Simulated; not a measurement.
# H2S8Cu2Rb4, a composed functional: a self-consistent calculation at fixed positions

Program: an electronic-structure code (development build), plane waves with its own PAW datasets. The cell is a known structure type with other elements put in, at an estimated volume. It was generated, and needn't be a real material.

## Input

Lengths are in Å, energies in eV and positions fractional. Keys for the starting density, mixing and convergence are left out.

```yaml
crystal:
  lattice:
    - [-5.441782, 0.0, 0.0]
    - [2.720891, 0.0, 11.585301]
    - [2.720891, 6.537652, 0.0]
  atoms:
    - { symbol: H, position: [0.625, 0.25, 0.25] }
    - { symbol: H, position: [0.375, 0.75, 0.75] }
    - { symbol: S, position: [0.8239, 0.362, 0.0498] }
    - { symbol: S, position: [0.5381, 0.362, 0.4502] }
    - { symbol: S, position: [0.9121, 0.138, 0.4502] }
    - { symbol: S, position: [0.2259, 0.138, 0.0498] }
    - { symbol: S, position: [0.1761, 0.638, 0.9502] }
    - { symbol: S, position: [0.4619, 0.638, 0.5498] }
    - { symbol: S, position: [0.0879, 0.862, 0.5498] }
    - { symbol: S, position: [0.7741, 0.862, 0.9502] }
    - { symbol: Cu, position: [0.125, 0.25, 0.25] }
    - { symbol: Cu, position: [0.875, 0.75, 0.75] }
    - { symbol: Rb, position: [0.1963, 0.3926, 0.75] }
    - { symbol: Rb, position: [0.5537, 0.1074, 0.75] }
    - { symbol: Rb, position: [0.8037, 0.6074, 0.25] }
    - { symbol: Rb, position: [0.4463, 0.8926, 0.25] }
kpoints:
  mp_grid: { grid: [4, 2, 3], shift: [0.0, 0.0, 0.0] }
magnetization:
  spin_polarized: false
scf:
  occupations: { method: cold, width: 0.0245 }
  lower_state_search: "off"
hamiltonian:
  pseudopotentials: { kind: paw }
  xc: { exchange: r2scan, correlation: pbe }
basis:
  ecutwfc: 500
```

## Result

- Free energy: -33651.1173 eV per cell, -2103.1948 eV per atom (its zero depends on the PAW datasets)
- Energy extrapolated to zero smearing: -33651.1167 eV per cell
- Valence electrons: 124
- k-points at the start of the run: 14
- Spin: not polarised

Electrons near each atom are the smooth valence density's integral over a sphere (radii in Å: H 0.66, S 1.32, Cu 1.40, Rb 1.40). The spheres may overlap, only waves up to 11 Å⁻¹ are summed, and the values aren't ionic charges.

| Atom | Electrons |
|---|---|
| H 1 | 0.39 |
| H 2 | 0.39 |
| S 3 | 5.09 |
| S 4 | 5.09 |
| S 5 | 5.09 |
| S 6 | 5.09 |
| S 7 | 5.09 |
| S 8 | 5.09 |
| S 9 | 5.09 |
| S 10 | 5.09 |
| Cu 11 | 18.58 |
| Cu 12 | 18.58 |
| Rb 13 | 7.48 |
| Rb 14 | 7.48 |
| Rb 15 | 7.48 |
| Rb 16 | 7.48 |

Long-wave Fourier components of the smooth valence density, as its integral over the cell times exp(-iG·r), in electrons:

| h k l | d, Å | Re | Im |
|---|---|---|---|
| 0 2 0 | 5.793 | -36.7 | 0.00 |
| 0 1 1 | 5.694 | -28.1 | 0.00 |
| 0 1 -1 | 5.694 | 28.1 | 0.00 |
| 1 0 0 | 4.910 | 19.2 | 0.00 |
| 1 0 -1 | 4.910 | 19.2 | 0.00 |
| 1 -1 0 | 4.910 | 19.2 | 0.00 |
| 1 -1 -1 | 4.910 | -19.2 | 0.00 |
| 1 1 0 | 4.211 | -26.1 | 0.00 |
| 1 1 -1 | 4.211 | 26.1 | 0.00 |
| 1 -2 0 | 4.211 | -26.1 | 0.00 |
| 1 -2 -1 | 4.211 | -26.1 | 0.00 |
| 1 2 0 | 3.406 | -20.5 | 0.00 |
| 1 2 -1 | 3.406 | -20.5 | 0.00 |
| 1 -3 0 | 3.406 | -20.5 | 0.00 |

This state isn't known to be the ground state.
